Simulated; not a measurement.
# YBr6LiCs2, a composed functional: a self-consistent calculation at fixed positions

Program: an electronic-structure code (development build), plane waves with its own PAW datasets. The cell is a known structure type with other elements put in, at an estimated volume. It was generated, and needn't be a real material.

## Input

Lengths are in Å, energies in eV and positions fractional. Keys for the starting density, mixing and convergence are left out.

```yaml
crystal:
  lattice:
    - [0.0, 5.464232, 5.464232]
    - [5.464232, 0.0, 5.464232]
    - [5.464232, 5.464232, 0.0]
  atoms:
    - { symbol: "Y", position: [0.0, 0.0, 0.0] }
    - { symbol: Br, position: [0.74954, 0.25046, 0.25046] }
    - { symbol: Br, position: [0.25046, 0.74954, 0.25046] }
    - { symbol: Br, position: [0.25046, 0.74954, 0.74954] }
    - { symbol: Br, position: [0.74954, 0.25046, 0.74954] }
    - { symbol: Br, position: [0.25046, 0.25046, 0.74954] }
    - { symbol: Br, position: [0.74954, 0.74954, 0.25046] }
    - { symbol: Li, position: [0.5, 0.5, 0.5] }
    - { symbol: Cs, position: [0.25, 0.25, 0.25] }
    - { symbol: Cs, position: [0.75, 0.75, 0.75] }
kpoints:
  mp_grid: { grid: [2, 2, 2], shift: [0, 0, 0] }
magnetization:
  spin_polarized: false
scf:
  occupations: { method: fermi_dirac, width: 0.0326 }
hamiltonian:
  pseudopotentials: { kind: paw }
  xc:
    exchange: pbe
    correlation: pbe
    exx: [{ coeff: 0.182, omega: 1.031 }, { coeff: 0.115 }]
basis:
  ecutwfc: 420
```

## Result

The hybrid ran on the mesh above. Its free energy and density were then corrected to a 3×3×3 mesh, by adding the change that a PBE run showed between the two meshes.

- Free energy: -32127.4289 eV per cell, -3212.7429 eV per atom (its zero depends on the PAW datasets)
- Valence electrons: 74
- k-points at the start of the run: 3
- Spin: not polarised

Electrons near each atom are the smooth valence density's integral over a sphere (radii in Å: Y 1.40, Br 1.40, Li 1.40, Cs 1.40). The spheres may overlap, only waves up to 11 Å⁻¹ are summed, and the values aren't ionic charges.

| Atom | Electrons |
|---|---|
| Y 1 | 8.84 |
| Br 2 | 6.15 |
| Br 3 | 6.15 |
| Br 4 | 6.15 |
| Br 5 | 6.15 |
| Br 6 | 6.15 |
| Br 7 | 6.15 |
| Li 8 | 2.51 |
| Cs 9 | 6.68 |
| Cs 10 | 6.68 |

Long-wave Fourier components of the smooth valence density, as the integral over the cell of the density times exp(-iG·r), in electrons:

| h k l | d, Å | Re | Im |
|---|---|---|---|
| 0 0 1 | 6.310 | 6.24 | 0.00 |
| 0 1 0 | 6.310 | 6.24 | 0.00 |
| 1 0 0 | 6.310 | 6.24 | 0.00 |
| 1 1 1 | 6.310 | 6.24 | 0.00 |
| 0 1 1 | 5.464 | 9.13 | 0.00 |
| 1 0 1 | 5.464 | 9.13 | 0.00 |
| 1 1 0 | 5.464 | 9.13 | 0.00 |
| 0 1 -1 | 3.864 | 9.14 | 0.00 |
| 1 0 -1 | 3.864 | 9.14 | 0.00 |
| 1 1 2 | 3.864 | 9.14 | 0.00 |
| 1 2 1 | 3.864 | 9.14 | 0.00 |
| 1 -1 0 | 3.864 | 9.14 | 0.00 |
| 2 1 1 | 3.864 | 9.14 | 0.00 |
| 0 1 2 | 3.295 | 3.87 | 0.00 |

This state isn't known to be the ground state.
